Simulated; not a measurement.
# HSnGaCa, r2SCAN: a self-consistent calculation at fixed positions

Program: an electronic-structure code (development build), plane waves with its own PAW datasets. The cell is strained, with displaced atoms. It was generated, and needn't be a real material.

## Input

Lengths are in Å, energies in eV and positions fractional. Keys for the starting density, mixing and convergence are left out.

```yaml
crystal:
  lattice:
    - [2.129736, 3.775567, 0.018775]
    - [-2.108974, 3.76358, -0.014557]
    - [0.037761, 0.002759, 4.944379]
  atoms:
    - { symbol: H, position: [0.660506, 0.674126, 0.971318] }
    - { symbol: Sn, position: [0.335722, 0.331081, 0.449223] }
    - { symbol: Ga, position: [0.684292, 0.648712, 0.605726] }
    - { symbol: Ca, position: [0.004833, 0.001428, 0.010361] }
kpoints:
  mp_grid: { grid: [5, 5, 4], shift: [0.0, 0.5, 0.0] }
magnetization:
  spin_polarized: false
scf:
  occupations: { method: fermi_dirac }
  lower_state_search: "off"
hamiltonian:
  pseudopotentials: { kind: paw }
  xc: r2scan
basis:
  ecutwfc: 500
```

## Result

- Free energy: -11668.3190 eV per cell, -2917.0797 eV per atom (its zero depends on the PAW datasets)
- Energy extrapolated to zero smearing: -11668.3185 eV per cell
- Valence electrons: 38
- k-points at the start of the run: 51
- Spin: not polarised

Electrons near each atom are the smooth valence density's integral over a sphere (radii in Å: H 0.66, Sn 1.40, Ga 1.40, Ca 1.40). The spheres may overlap, only waves up to 11 Å⁻¹ are summed, and the values aren't ionic charges.

| Atom | Electrons |
|---|---|
| H 1 | 0.65 |
| Sn 2 | 12.50 |
| Ga 3 | 12.27 |
| Ca 4 | 8.36 |

Long-wave Fourier components of the smooth valence density, as its integral over the cell times exp(-iG·r), in electrons:

| h k l | d, Å | Re | Im |
|---|---|---|---|
| 0 0 1 | 4.944 | -10.9 | 3.00 |
| 1 1 0 | 3.769 | -3.84 | -1.30 |
| 1 0 0 | 3.703 | -3.00 | 1.42 |
| 0 1 0 | 3.686 | -4.61 | 0.34 |
| 1 1 1 | 2.999 | 19.8 | -3.25 |
| 1 1 -1 | 2.996 | 5.41 | 0.58 |
| 1 0 1 | 2.984 | 4.51 | -0.83 |
| 0 1 -1 | 2.974 | 20.0 | 4.02 |
| 1 0 -1 | 2.944 | 19.2 | 1.79 |
| 0 1 1 | 2.937 | 6.24 | -0.95 |
| 0 0 2 | 2.472 | 12.6 | -4.29 |
| 2 1 0 | 2.167 | 17.5 | -1.15 |
| 1 2 0 | 2.156 | 17.5 | 0.69 |
| 1 -1 0 | 2.119 | 17.0 | -1.80 |

This state isn't known to be the ground state.
